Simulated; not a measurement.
# NaRhRb2F6, PBE: a self-consistent calculation at fixed positions

Program: an electronic-structure code (development build), plane waves with its own PAW datasets. The cell is strained, with displaced atoms. It was generated, and needn't be a real material.

## Input

Lengths are in Å, energies in eV and positions fractional. Keys for the starting density, mixing and convergence are left out.

```yaml
crystal:
  lattice:
    - [-0.010094, 4.227221, 4.231965]
    - [4.237754, 0.010003, 4.211867]
    - [4.200907, 4.170275, 0.046851]
  atoms:
    - { symbol: Na, position: [0.489024, 0.502831, 0.496813] }
    - { symbol: Rh, position: [0.005366, 0.98941, 0.014713] }
    - { symbol: Rb, position: [0.268117, 0.255038, 0.228982] }
    - { symbol: Rb, position: [0.753176, 0.744788, 0.763245] }
    - { symbol: F, position: [0.753989, 0.221435, 0.257824] }
    - { symbol: F, position: [0.240025, 0.761814, 0.232715] }
    - { symbol: F, position: [0.24694, 0.75937, 0.774724] }
    - { symbol: F, position: [0.750208, 0.24714, 0.763504] }
    - { symbol: F, position: [0.258419, 0.22008, 0.764875] }
    - { symbol: F, position: [0.773131, 0.746926, 0.236551] }
kpoints:
  mp_grid: { grid: [4, 4, 4], shift: [0.5, 0.5, 0.0] }
magnetization:
  spin_polarized: false
scf:
  occupations: { method: fermi_dirac }
  lower_state_search: "off"
hamiltonian:
  pseudopotentials: { kind: paw }
  xc: pbe
basis:
  ecutwfc: 420
```

## Result

- Free energy: -19280.9651 eV per cell, -1928.0965 eV per atom (its zero depends on the PAW datasets)
- Energy extrapolated to zero smearing: -19280.9650 eV per cell
- Valence electrons: 86
- k-points at the start of the run: 32
- Spin: not polarised

Electrons near each atom are the smooth valence density's integral over a sphere (radii in Å: Na 1.40, Rh 1.40, Rb 1.40, F 0.96). The spheres may overlap, only waves up to 11 Å⁻¹ are summed, and the values aren't ionic charges.

| Atom | Electrons |
|---|---|
| Na 1 | 8.59 |
| Rh 2 | 16.57 |
| Rb 3 | 7.48 |
| Rb 4 | 7.48 |
| F 5 | 6.71 |
| F 6 | 6.75 |
| F 7 | 6.71 |
| F 8 | 6.68 |
| F 9 | 6.70 |
| F 10 | 6.71 |

Long-wave Fourier components of the smooth valence density, as its integral over the cell times exp(-iG·r), in electrons:

| h k l | d, Å | Re | Im |
|---|---|---|---|
| 1 0 0 | 4.890 | 6.75 | -0.95 |
| 1 1 1 | 4.874 | 9.22 | -1.38 |
| 0 1 0 | 4.858 | 8.80 | 1.17 |
| 0 0 1 | 4.802 | 10.4 | -1.39 |
| 0 1 1 | 4.224 | 21.4 | 0.95 |
| 1 1 0 | 4.198 | 21.3 | 2.27 |
| 1 0 1 | 4.193 | 21.1 | -3.62 |
| 1 -1 0 | 2.993 | 14.3 | -3.21 |
| 2 1 1 | 2.991 | 14.4 | -0.88 |
| 1 2 1 | 2.987 | 15.0 | -1.36 |
| 1 0 -1 | 2.968 | 14.4 | 0.35 |
| 1 1 2 | 2.959 | 14.6 | 0.12 |
| 0 1 -1 | 2.943 | 14.2 | 2.24 |
| 0 2 1 | 2.553 | 0.49 | 0.56 |

This state isn't known to be the ground state.
